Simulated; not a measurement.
# Eu4Hg4, r2SCAN: a self-consistent calculation at fixed positions

Program: an electronic-structure code (development build), plane waves with its own PAW datasets. The cell is disordered. It was generated, and needn't be a real material.

## Input

Lengths are in Å, energies in eV and positions fractional. Keys for the starting density, mixing and convergence are left out.

```yaml
crystal:
  lattice:
    - [6.292071, 0.83146, -0.516491]
    - [-0.365392, 6.769768, -0.85269]
    - [-0.114998, 0.131965, 5.707267]
  atoms:
    - { symbol: Eu, position: [0.783052, 0.608128, 0.34234] }
    - { symbol: Eu, position: [0.597529, 0.374618, 0.791398] }
    - { symbol: Eu, position: [0.100523, 0.108552, 0.896389] }
    - { symbol: Eu, position: [0.617383, 0.880267, 0.860368] }
    - { symbol: Hg, position: [0.123012, 0.651199, 0.77233] }
    - { symbol: Hg, position: [0.280024, 0.488348, 0.175535] }
    - { symbol: Hg, position: [0.45419, 0.135671, 0.316137] }
    - { symbol: Hg, position: [0.163366, 0.86702, 0.339064] }
kpoints:
  mp_grid: { grid: [3, 3, 3], shift: [0.0, 0.5, 0.5] }
magnetization:
  spin_polarized: false
scf:
  occupations: { method: fermi_dirac }
  lower_state_search: standard
hamiltonian:
  pseudopotentials: { kind: paw }
  xc: r2scan
basis:
  ecutwfc: 500
```

## Result

- Free energy: -90402.4000 eV per cell, -11300.3000 eV per atom (its zero depends on the PAW datasets)
- Energy extrapolated to zero smearing: -90402.0825 eV per cell
- Valence electrons: 148
- k-points at the start of the run: 14
- Spin: not polarised

Electrons near each atom are the smooth valence density's integral over a sphere (radii in Å: Eu 1.40, Hg 1.40). The spheres may overlap, only waves up to 11 Å⁻¹ are summed, and the values aren't ionic charges.

| Atom | Electrons |
|---|---|
| Eu 1 | 14.74 |
| Eu 2 | 14.78 |
| Eu 3 | 14.74 |
| Eu 4 | 14.76 |
| Hg 5 | 18.67 |
| Hg 6 | 18.75 |
| Hg 7 | 18.70 |
| Hg 8 | 18.69 |

Long-wave Fourier components of the smooth valence density, as its integral over the cell times exp(-iG·r), in electrons:

| h k l | d, Å | Re | Im |
|---|---|---|---|
| 0 1 0 | 6.778 | -4.14 | 12.8 |
| 1 0 0 | 6.318 | -6.34 | -26.6 |
| 0 0 1 | 5.658 | 10.0 | -7.82 |
| 1 1 0 | 4.811 | -0.34 | 19.6 |
| 0 1 -1 | 4.557 | -0.17 | -6.54 |
| 1 -1 0 | 4.452 | -3.44 | -27.7 |
| 1 0 -1 | 4.417 | 17.4 | -12.7 |
| 0 1 1 | 4.157 | -3.34 | -8.55 |
| 1 0 1 | 4.038 | -16.6 | 2.90 |
| 1 1 -1 | 3.936 | -1.16 | -8.85 |
| 1 -1 -1 | 3.503 | 24.9 | 32.6 |
| 1 -1 1 | 3.495 | -4.82 | 23.2 |
| 1 1 1 | 3.444 | 3.30 | 12.6 |
| 0 2 0 | 3.389 | 11.1 | -10.8 |

This state isn't known to be the ground state.
